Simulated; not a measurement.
# Li2Mn4O8, LDA: a self-consistent calculation at fixed positions

Program: an electronic-structure code (development build), plane waves with its own PAW datasets. The cell matches entry 1513966 of the Crystallography Open Database, at 0.979 times its volume per atom.

## Input

Lengths are in Å, energies in eV and positions fractional. Keys for the starting density, mixing and convergence are left out.

```yaml
crystal:
  lattice:
    - [0.0, 4.09059363, 4.09059363]
    - [4.09059363, 0.0, 4.09059363]
    - [4.09059363, 4.09059363, 0.0]
  atoms:
    - { symbol: Li, position: [0.0, 0.0, 0.0] }
    - { symbol: Li, position: [0.25, 0.25, 0.25] }
    - { symbol: Mn, position: [0.625, 0.625, 0.625] }
    - { symbol: Mn, position: [0.125, 0.625, 0.625] }
    - { symbol: Mn, position: [0.625, 0.625, 0.125] }
    - { symbol: Mn, position: [0.625, 0.125, 0.625] }
    - { symbol: O, position: [0.387, 0.387, 0.387] }
    - { symbol: O, position: [0.411, 0.863, 0.863] }
    - { symbol: O, position: [0.387, 0.387, 0.839] }
    - { symbol: O, position: [0.863, 0.411, 0.863] }
    - { symbol: O, position: [0.839, 0.387, 0.387] }
    - { symbol: O, position: [0.863, 0.863, 0.863] }
    - { symbol: O, position: [0.387, 0.839, 0.387] }
    - { symbol: O, position: [0.863, 0.863, 0.411] }
kpoints:
  mp_grid: { grid: [4, 4, 4], shift: [0.0, 0.0, 0.0] }
magnetization:
  spin_polarized: false
scf:
  occupations: { method: fermi_dirac }
  lower_state_search: "off"
hamiltonian:
  pseudopotentials: { kind: paw }
  xc: lda
basis:
  ecutwfc: 420
```

## Result

- Free energy: -20212.9380 eV per cell, -1443.7813 eV per atom (its zero depends on the PAW datasets)
- Energy extrapolated to zero smearing: -20212.5024 eV per cell
- Valence electrons: 114
- k-points at the start of the run: 8
- Spin: not polarised

Electrons near each atom are the smooth valence density's integral over a sphere (radii in Å: Li 1.40, Mn 1.40, O 0.95). The spheres may overlap, only waves up to 11 Å⁻¹ are summed, and the values aren't ionic charges.

| Atom | Electrons |
|---|---|
| Li 1 | 3.69 |
| Li 2 | 3.69 |
| Mn 3 | 15.57 |
| Mn 4 | 15.57 |
| Mn 5 | 15.57 |
| Mn 6 | 15.57 |
| O 7 | 5.66 |
| O 8 | 5.66 |
| O 9 | 5.66 |
| O 10 | 5.66 |
| O 11 | 5.66 |
| O 12 | 5.66 |
| O 13 | 5.66 |
| O 14 | 5.66 |

Long-wave Fourier components of the smooth valence density, as its integral over the cell times exp(-iG·r), in electrons:

| h k l | d, Å | Re | Im |
|---|---|---|---|
| 0 0 1 | 4.723 | -18.8 | 18.8 |
| 0 1 0 | 4.723 | -18.8 | 18.8 |
| 1 0 0 | 4.723 | -18.8 | 18.8 |
| 1 1 1 | 4.723 | -18.8 | -18.8 |
| 0 1 -1 | 2.893 | 4.46 | 0.00 |
| 1 0 -1 | 2.893 | 4.46 | 0.00 |
| 1 1 2 | 2.893 | 4.46 | 0.00 |
| 1 2 1 | 2.893 | 4.46 | 0.00 |
| 1 -1 0 | 2.893 | 4.46 | 0.00 |
| 2 1 1 | 2.893 | 4.46 | 0.00 |
| 0 1 2 | 2.467 | 13.6 | 13.6 |
| 0 2 1 | 2.467 | 13.6 | 13.6 |
| 1 0 2 | 2.467 | 13.6 | 13.6 |
| 1 1 -1 | 2.467 | 13.6 | -13.6 |

This state isn't known to be the ground state.
